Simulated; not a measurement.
# Zn2CaSb2, PBE: a self-consistent calculation at fixed positions

Program: an electronic-structure code (development build), plane waves with its own PAW datasets. The cell matches entry 7221359 of the Crystallography Open Database, at 1.038 times its volume per atom.

## Input

Lengths are in Å, energies in eV and positions fractional. Keys for the starting density, mixing and convergence are left out.

```yaml
crystal:
  lattice:
    - [4.497246, 0.0, 0.0]
    - [-2.248623, 3.89473, 0.0]
    - [0.0, 0.0, 7.558533]
  atoms:
    - { symbol: Zn, position: [0.3333, 0.6667, 0.6307] }
    - { symbol: Zn, position: [0.6667, 0.3333, 0.3693] }
    - { symbol: Ca, position: [0.0, 0.0, 0.0] }
    - { symbol: Sb, position: [0.3333, 0.6667, 0.2571] }
    - { symbol: Sb, position: [0.6667, 0.3333, 0.7429] }
kpoints:
  mp_grid: { grid: [5, 5, 3], shift: [0.0, 0.0, 0.0] }
magnetization:
  spin_polarized: false
scf:
  occupations: { method: fermi_dirac }
  lower_state_search: "off"
hamiltonian:
  pseudopotentials: { kind: paw }
  xc: pbe
basis:
  ecutwfc: 420
```

## Result

- Free energy: -21426.1105 eV per cell, -4285.2221 eV per atom (its zero depends on the PAW datasets)
- Energy extrapolated to zero smearing: -21426.1038 eV per cell
- Valence electrons: 64
- k-points at the start of the run: 24
- Spin: not polarised

Electrons near each atom are the smooth valence density's integral over a sphere (radii in Å: Zn 1.40, Ca 1.40, Sb 1.40). The spheres may overlap, only waves up to 11 Å⁻¹ are summed, and the values aren't ionic charges.

| Atom | Electrons |
|---|---|
| Zn 1 | 11.13 |
| Zn 2 | 11.13 |
| Ca 3 | 8.41 |
| Sb 4 | 13.24 |
| Sb 5 | 13.24 |

Long-wave Fourier components of the smooth valence density, as its integral over the cell times exp(-iG·r), in electrons:

| h k l | d, Å | Re | Im |
|---|---|---|---|
| 0 0 1 | 7.559 | -7.66 | 0.00 |
| 1 0 0 | 3.895 | -13.6 | 0.00 |
| 0 1 0 | 3.895 | -13.6 | 0.00 |
| 1 -1 0 | 3.895 | -13.6 | 0.00 |
| 0 0 2 | 3.779 | -15.8 | 0.00 |
| 1 0 1 | 3.462 | 7.01 | 0.00 |
| 1 0 -1 | 3.462 | 18.5 | 0.00 |
| 0 1 1 | 3.462 | 18.5 | 0.00 |
| 0 1 -1 | 3.462 | 7.01 | 0.00 |
| 1 -1 1 | 3.462 | 18.5 | 0.00 |
| 1 -1 -1 | 3.462 | 7.02 | 0.00 |
| 1 0 2 | 2.712 | 1.33 | 0.00 |
| 1 0 -2 | 2.712 | 26.3 | 0.00 |
| 0 1 2 | 2.712 | 26.3 | 0.00 |

This state isn't known to be the ground state.
